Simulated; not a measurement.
# Lu2Zn2, r2SCAN0: a self-consistent calculation at fixed positions

Program: an electronic-structure code (development build), plane waves with its own PAW datasets. The cell is strained, with displaced atoms. It was generated, and needn't be a real material.

## Input

Lengths are in Å, energies in eV and positions fractional. Keys for the starting density, mixing and convergence are left out.

```yaml
crystal:
  lattice:
    - [6.844482, 0.022172, 0.021012]
    - [0.011086, 3.434632, 0.004665]
    - [0.010506, 0.004665, 3.415821]
  atoms:
    - { symbol: Lu, position: [0.980781, 0.047607, 0.026211] }
    - { symbol: Lu, position: [0.503257, 0.935964, 0.939588] }
    - { symbol: Zn, position: [0.220197, 0.515109, 0.481319] }
    - { symbol: Zn, position: [0.758891, 0.539599, 0.57188] }
kpoints:
  mp_grid: { grid: [2, 3, 3], shift: [0, 0, 0] }
magnetization:
  spin_polarized: false
scf:
  occupations: { method: fermi_dirac }
hamiltonian:
  pseudopotentials: { kind: paw }
  xc: r2scan0
basis:
  ecutwfc: 500
```

## Result

The hybrid ran on the mesh above. Its free energy and density were then corrected to a 3×5×5 mesh, by adding the change that an r2SCAN run showed between the two meshes.

- Free energy: -36127.1757 eV per cell, -9031.7939 eV per atom (its zero depends on the PAW datasets)
- Valence electrons: 74
- k-points at the start of the run: 10
- Spin: not polarised

Electrons near each atom are the smooth valence density's integral over a sphere (radii in Å: Lu 1.40, Zn 1.40). The spheres may overlap, only waves up to 11 Å⁻¹ are summed, and the values aren't ionic charges.

| Atom | Electrons |
|---|---|
| Lu 1 | 22.89 |
| Lu 2 | 22.87 |
| Zn 3 | 11.37 |
| Zn 4 | 11.56 |

Long-wave Fourier components of the smooth valence density, as its integral over the cell times exp(-iG·r), in electrons:

| h k l | d, Å | Re | Im |
|---|---|---|---|
| 1 0 0 | 6.844 | 2.54 | 3.39 |
| 0 1 0 | 3.435 | 16.6 | 4.92 |
| 2 0 0 | 3.422 | 18.7 | 1.32 |
| 0 0 1 | 3.416 | 18.0 | 6.73 |
| 1 1 0 | 3.078 | -2.39 | -9.22 |
| 1 0 1 | 3.064 | -5.68 | -6.17 |
| 1 -1 0 | 3.062 | -0.69 | 14.0 |
| 1 0 -1 | 3.049 | 3.44 | 12.3 |
| 2 1 0 | 2.432 | 42.9 | 3.84 |
| 0 1 1 | 2.425 | 36.8 | -0.76 |
| 2 0 1 | 2.425 | 41.6 | 5.62 |
| 0 1 -1 | 2.419 | 44.0 | -1.71 |
| 2 -1 0 | 2.416 | 39.9 | 5.67 |
| 2 0 -1 | 2.410 | 41.1 | 4.17 |

This state isn't known to be the ground state.
